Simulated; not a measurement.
# Pb2TiO3Pd3, a composed functional: a self-consistent calculation at fixed positions

Program: an electronic-structure code (development build), plane waves with its own PAW datasets. The cell is a stack of two films. It was generated, and needn't be a real material.

## Input

Lengths are in Å, energies in eV and positions fractional. Keys for the starting density, mixing and convergence are left out.

```yaml
crystal:
  lattice:
    - [4.056651, -0.021924, -0.002701]
    - [-0.021924, 4.033054, 0.004177]
    - [-0.005636, 0.008716, 8.263405]
  atoms:
    - { symbol: Pb, position: [0.882704, 0.051508, 0.364141] }
    - { symbol: Ti, position: [0.339593, 0.484446, 0.120725] }
    - { symbol: O, position: [0.411155, 0.023573, 0.139646] }
    - { symbol: O, position: [0.469765, 0.50836, 0.362672] }
    - { symbol: O, position: [0.894083, 0.491234, 0.126772] }
    - { symbol: Pb, position: [0.769008, 0.913469, 0.619574] }
    - { symbol: Pd, position: [0.263801, 0.874434, 0.843353] }
    - { symbol: Pd, position: [0.290837, 0.400374, 0.626496] }
    - { symbol: Pd, position: [0.761118, 0.349423, 0.866637] }
kpoints:
  mp_grid: { grid: [5, 5, 2], shift: [0.0, 0.5, 0.5] }
magnetization:
  spin_polarized: false
scf:
  occupations: { method: fermi_dirac }
  lower_state_search: "off"
hamiltonian:
  pseudopotentials: { kind: paw }
  xc: { exchange: slater, correlation: vwn5 }
basis:
  ecutwfc: 420
```

## Result

- Free energy: -47856.1318 eV per cell, -5317.3480 eV per atom (its zero depends on the PAW datasets)
- Energy extrapolated to zero smearing: -47856.1065 eV per cell
- Valence electrons: 112
- k-points at the start of the run: 25
- Spin: not polarised

Electrons near each atom are the smooth valence density's integral over a sphere (radii in Å: Pb 1.40, Ti 1.40, O 0.95, Pd 1.40). The spheres may overlap, only waves up to 11 Å⁻¹ are summed, and the values aren't ionic charges.

| Atom | Electrons |
|---|---|
| Pb 1 | 12.23 |
| Ti 2 | 11.67 |
| O 3 | 5.58 |
| O 4 | 5.51 |
| O 5 | 5.63 |
| Pb 6 | 12.58 |
| Pd 7 | 17.33 |
| Pd 8 | 17.38 |
| Pd 9 | 17.29 |

Long-wave Fourier components of the smooth valence density, as its integral over the cell times exp(-iG·r), in electrons:

| h k l | d, Å | Re | Im |
|---|---|---|---|
| 0 0 1 | 8.263 | 3.28 | 17.3 |
| 0 0 2 | 4.132 | -9.41 | -1.15 |
| 1 0 0 | 4.056 | -5.61 | -5.54 |
| 0 1 0 | 4.033 | -6.28 | -9.32 |
| 1 0 -1 | 3.643 | -6.22 | -4.06 |
| 1 0 1 | 3.639 | 0.75 | -3.55 |
| 0 1 1 | 3.627 | -7.20 | 2.85 |
| 0 1 -1 | 3.621 | -5.94 | -1.78 |
| 1 0 -2 | 2.897 | 14.9 | -3.28 |
| 1 0 2 | 2.893 | -13.3 | 10.3 |
| 0 1 2 | 2.889 | -3.77 | 11.8 |
| 0 1 -2 | 2.883 | -2.21 | -14.5 |
| 1 -1 0 | 2.876 | 0.08 | 7.11 |
| 1 1 0 | 2.845 | 15.4 | 6.29 |

This state isn't known to be the ground state.
